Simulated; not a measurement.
# Fe2K2S3, a composed functional: a self-consistent calculation at fixed positions

Program: an electronic-structure code (development build), plane waves with its own PAW datasets. The cell is a crystal's, with a point defect. It was generated, and needn't be a real material.

## Input

Lengths are in Å, energies in eV and positions fractional. Keys for the starting density, mixing and convergence are left out.

```yaml
crystal:
  lattice:
    - [3.658577, 5.589689, -0.098816]
    - [3.444601, -5.455582, -0.032992]
    - [2.22292, 0.069099, -5.11163]
  atoms:
    - { symbol: Fe, position: [0.00272, 0.011898, 0.781069] }
    - { symbol: Fe, position: [0.996108, 0.995128, 0.239686] }
    - { symbol: K, position: [0.366967, 0.648665, 0.745681] }
    - { symbol: K, position: [0.634186, 0.305531, 0.270713] }
    - { symbol: S, position: [0.917913, 0.6932, 0.626895] }
    - { symbol: S, position: [0.735704, 0.936549, 0.079008] }
    - { symbol: S, position: [0.089201, 0.275295, 0.385996] }
kpoints:
  mp_grid: { grid: [2, 2, 3], shift: [0, 0, 0] }
magnetization:
  spin_polarized: false
scf:
  occupations: { method: methfessel_paxton, width: 0.1285 }
hamiltonian:
  pseudopotentials: { kind: paw }
  xc:
    exchange: pbe
    correlation: pbe
    exx: { coeff: 0.234, omega: 0.222 }
basis:
  ecutwfc: 420
```

## Result

The hybrid ran on the mesh above. Its free energy and density were then corrected to a 3×3×4 mesh, by adding the change that a PBE run showed between the two meshes.

- Free energy: -14743.3687 eV per cell, -2106.1955 eV per atom (its zero depends on the PAW datasets)
- Valence electrons: 68
- k-points at the start of the run: 8
- Spin: not polarised

Electrons near each atom are the smooth valence density's integral over a sphere (radii in Å: Fe 1.40, K 1.40, S 1.32). The spheres may overlap, only waves up to 11 Å⁻¹ are summed, and the values aren't ionic charges.

| Atom | Electrons |
|---|---|
| Fe 1 | 16.21 |
| Fe 2 | 16.11 |
| K 3 | 7.80 |
| K 4 | 7.81 |
| S 5 | 5.29 |
| S 6 | 5.81 |
| S 7 | 5.50 |

Long-wave Fourier components of the smooth valence density, as its integral over the cell times exp(-iG·r), in electrons:

| h k l | d, Å | Re | Im |
|---|---|---|---|
| 1 0 0 | 5.650 | 27.1 | 4.79 |
| 1 -1 0 | 5.519 | 27.9 | 5.69 |
| 0 1 0 | 5.502 | 23.7 | 0.05 |
| 0 0 1 | 5.069 | -0.09 | -2.07 |
| 1 0 1 | 4.741 | 7.91 | 3.70 |
| 0 1 1 | 4.615 | -6.04 | -2.20 |
| 1 -1 1 | 3.753 | -2.14 | 3.96 |
| 1 -1 -1 | 3.714 | 8.71 | 3.09 |
| 1 1 1 | 3.449 | 7.08 | 2.93 |
| 2 -1 0 | 3.240 | 34.9 | -0.67 |
| 1 1 0 | 3.229 | 28.5 | 3.39 |
| 1 0 -1 | 3.228 | -7.95 | 2.09 |
| 0 1 -1 | 3.212 | 18.4 | 4.92 |
| 1 -2 0 | 3.156 | 29.6 | 1.68 |

This state isn't known to be the ground state.
